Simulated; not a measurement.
# VO6Cs3, a composed functional: a self-consistent calculation at fixed positions

Program: an electronic-structure code (development build), plane waves with its own PAW datasets. The cell is a known structure type with other elements put in, then strained and with its atoms displaced. It was generated, and needn't be a real material.

## Input

Lengths are in Å, energies in eV and positions fractional. Keys for the starting density, mixing and convergence are left out.

```yaml
crystal:
  lattice:
    - [-0.049012, 4.65573, 4.764224]
    - [4.625712, -0.023572, 4.738784]
    - [4.605282, 4.609859, -0.003142]
  atoms:
    - { symbol: V, position: [0.004531, 0.038938, 0.987463] }
    - { symbol: O, position: [0.790228, 0.235503, 0.178736] }
    - { symbol: O, position: [0.185834, 0.822508, 0.192575] }
    - { symbol: O, position: [0.211664, 0.794483, 0.784521] }
    - { symbol: O, position: [0.778366, 0.194165, 0.802529] }
    - { symbol: O, position: [0.213926, 0.256571, 0.735703] }
    - { symbol: O, position: [0.808031, 0.774902, 0.217279] }
    - { symbol: Cs, position: [0.22618, 0.299594, 0.234119] }
    - { symbol: Cs, position: [0.765496, 0.762581, 0.764896] }
    - { symbol: Cs, position: [0.50426, 0.523845, 0.472772] }
kpoints:
  mp_grid: { grid: [4, 4, 4], shift: [0.5, 0.0, 0.5] }
magnetization:
  spin_polarized: false
scf:
  occupations: { method: fermi_dirac }
  lower_state_search: "off"
hamiltonian:
  pseudopotentials: { kind: paw }
  xc:
    exchange: { pbe: { weight: 1.0, kappa: 0.993, mu: 0.1839 } }
    correlation: { pbe: { weight: 1.0, beta: 0.0614 } }
basis:
  ecutwfc: 420
```

## Result

- Free energy: -23215.1619 eV per cell, -2321.5162 eV per atom (its zero depends on the PAW datasets)
- Energy extrapolated to zero smearing: -23214.8924 eV per cell
- Valence electrons: 76
- k-points at the start of the run: 32
- Spin: not polarised

Electrons near each atom are the smooth valence density's integral over a sphere (radii in Å: V 1.40, O 0.95, Cs 1.40). The spheres may overlap, only waves up to 11 Å⁻¹ are summed, and the values aren't ionic charges.

| Atom | Electrons |
|---|---|
| V 1 | 13.21 |
| O 2 | 5.52 |
| O 3 | 5.51 |
| O 4 | 5.38 |
| O 5 | 5.43 |
| O 6 | 5.41 |
| O 7 | 5.35 |
| Cs 8 | 6.70 |
| Cs 9 | 6.70 |
| Cs 10 | 6.74 |

Long-wave Fourier components of the smooth valence density, as its integral over the cell times exp(-iG·r), in electrons:

| h k l | d, Å | Re | Im |
|---|---|---|---|
| 1 0 0 | 5.449 | 15.3 | 0.00 |
| 0 1 0 | 5.410 | 9.99 | -1.94 |
| 0 0 1 | 5.377 | 13.9 | 0.40 |
| 1 1 1 | 5.372 | 11.9 | -1.69 |
| 1 1 0 | 4.753 | 15.9 | -0.63 |
| 1 0 1 | 4.644 | 17.5 | 1.89 |
| 0 1 1 | 4.640 | 17.0 | 0.43 |
| 1 0 -1 | 3.330 | 12.4 | 2.32 |
| 2 1 1 | 3.329 | 12.7 | -3.80 |
| 0 1 -1 | 3.314 | 11.7 | -4.48 |
| 1 2 1 | 3.310 | 10.2 | -4.89 |
| 1 -1 0 | 3.307 | 12.3 | 2.17 |
| 1 1 2 | 3.258 | 12.3 | -2.12 |
| 2 1 0 | 2.866 | 3.19 | -0.48 |

This state isn't known to be the ground state.
